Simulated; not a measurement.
# YHg2, a composed functional: a self-consistent calculation at fixed positions

Program: an electronic-structure code (development build), plane waves with its own PAW datasets. The cell matches entry 1522355 of the Crystallography Open Database, at 1.042 times its volume per atom.

## Input

Lengths are in Å, energies in eV and positions fractional. Keys for the starting density, mixing and convergence are left out.

```yaml
crystal:
  lattice:
    - [4.837352, 0.0, 0.0]
    - [-2.418676, 4.189273, 0.0]
    - [0.0, 0.0, 3.585176]
  atoms:
    - { symbol: "Y", position: [0.0, 0.0, 0.0] }
    - { symbol: Hg, position: [0.3333, 0.6667, 0.5] }
    - { symbol: Hg, position: [0.6666, 0.3333, 0.5] }
kpoints:
  mp_grid: { grid: [4, 4, 5], shift: [0.0, 0.0, 0.0] }
magnetization:
  spin_polarized: false
scf:
  occupations: { method: fermi_dirac }
  lower_state_search: "off"
hamiltonian:
  pseudopotentials: { kind: paw }
  xc: { exchange: rpw86, correlation: lyp }
basis:
  ecutwfc: 420
```

## Result

- Free energy: -31646.5320 eV per cell, -10548.8440 eV per atom (its zero depends on the PAW datasets)
- Energy extrapolated to zero smearing: -31646.4917 eV per cell
- Valence electrons: 51
- k-points at the start of the run: 21
- Spin: not polarised

Electrons near each atom are the smooth valence density's integral over a sphere (radii in Å: Y 1.40, Hg 1.40). The spheres may overlap, only waves up to 11 Å⁻¹ are summed, and the values aren't ionic charges.

| Atom | Electrons |
|---|---|
| Y 1 | 8.81 |
| Hg 2 | 18.74 |
| Hg 3 | 18.74 |

Long-wave Fourier components of the smooth valence density, as its integral over the cell times exp(-iG·r), in electrons:

| h k l | d, Å | Re | Im |
|---|---|---|---|
| 0 1 0 | 4.189 | -8.39 | 0.00 |
| 1 0 0 | 4.189 | -8.40 | 0.00 |
| 1 -1 0 | 4.189 | -8.40 | 0.00 |
| 0 0 1 | 3.585 | -22.3 | 0.00 |
| 0 1 1 | 2.724 | 16.0 | 0.00 |
| 0 1 -1 | 2.724 | 16.0 | 0.00 |
| 1 0 1 | 2.724 | 16.0 | 0.00 |
| 1 0 -1 | 2.724 | 16.0 | 0.00 |
| 1 -1 1 | 2.724 | 16.0 | 0.00 |
| 1 -1 -1 | 2.724 | 16.0 | 0.00 |
| 1 1 0 | 2.419 | 24.0 | 0.01 |
| 1 -2 0 | 2.419 | 24.0 | 0.01 |
| 2 -1 0 | 2.419 | 24.0 | 0.01 |
| 0 2 0 | 2.095 | -5.15 | 0.00 |

This state isn't known to be the ground state.
